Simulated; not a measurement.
# KZn4Ga3, LDA with spin-orbit coupling: a self-consistent calculation at fixed positions

Program: an electronic-structure code (development build), plane waves with its own PAW datasets. The cell is a known structure type with other elements put in, at an estimated volume. It was generated, and needn't be a real material.

## Input

Lengths are in Å, energies in eV and positions fractional. Keys for the starting density, mixing and convergence are left out.

```yaml
crystal:
  lattice:
    - [4.056712, 0.0, 0.0]
    - [-2.028356, 3.513216, 0.0]
    - [0.0, -2.342141, 11.426531]
  atoms:
    - { symbol: K, position: [0.5, 0.0, 0.5] }
    - { symbol: Zn, position: [0.30324, 0.60648, 0.90972] }
    - { symbol: Zn, position: [0.69676, 0.39352, 0.09028] }
    - { symbol: Zn, position: [0.08656, 0.17312, 0.25968] }
    - { symbol: Zn, position: [0.91344, 0.82688, 0.74032] }
    - { symbol: Ga, position: [0.23407, 0.46814, 0.70221] }
    - { symbol: Ga, position: [0.76593, 0.53186, 0.29779] }
    - { symbol: Ga, position: [0.0, 0.0, 0.0] }
kpoints:
  mp_grid: { grid: [5, 5, 2], shift: [0.0, 0.0, 0.0] }
magnetization:
  noncollinear: true
  spin_orbit: true
scf:
  occupations: { method: fermi_dirac, width: 0.014 }
hamiltonian:
  pseudopotentials: { kind: paw_fr }
  xc: lda
basis:
  ecutwfc: 420
```

## Result

- Free energy: -25601.4842 eV per cell, -3200.1855 eV per atom (its zero depends on the PAW datasets)
- Energy extrapolated to zero smearing: -25601.4836 eV per cell
- Valence electrons: 96
- k-points at the start of the run: 18
- Spin: spinor wavefunctions, with every site's spin moment under 0.01 μB

Electrons near each atom are the smooth valence density's integral over a sphere (radii in Å: K 1.40, Zn 1.40, Ga 1.40). The spheres may overlap, only waves up to 11 Å⁻¹ are summed, and the values aren't ionic charges.

| Atom | Electrons |
|---|---|
| K 1 | 7.89 |
| Zn 2 | 11.31 |
| Zn 3 | 11.31 |
| Zn 4 | 11.37 |
| Zn 5 | 11.37 |
| Ga 6 | 12.21 |
| Ga 7 | 12.21 |
| Ga 8 | 12.13 |

Long-wave Fourier components of the smooth valence density, as its integral over the cell times exp(-iG·r), in electrons:

| h k l | d, Å | Re | Im |
|---|---|---|---|
| 0 0 1 | 11.427 | 14.8 | 0.00 |
| 0 0 2 | 5.713 | -12.5 | 0.00 |
| 0 0 3 | 3.809 | 21.2 | 0.00 |
| 0 1 -1 | 3.495 | 15.6 | 0.00 |
| 1 0 0 | 3.495 | 15.6 | 0.00 |
| 1 -1 0 | 3.495 | 15.6 | 0.00 |
| 0 1 0 | 3.442 | -9.52 | 0.00 |
| 1 0 -1 | 3.442 | -9.53 | 0.00 |
| 1 -1 1 | 3.442 | -9.53 | 0.00 |
| 0 1 -2 | 3.251 | 26.3 | 0.00 |
| 1 0 1 | 3.251 | 26.3 | 0.00 |
| 1 -1 -1 | 3.251 | 26.3 | 0.00 |
| 0 1 1 | 3.127 | -19.8 | 0.00 |
| 1 0 -2 | 3.127 | -19.8 | 0.00 |

This state isn't known to be the ground state.
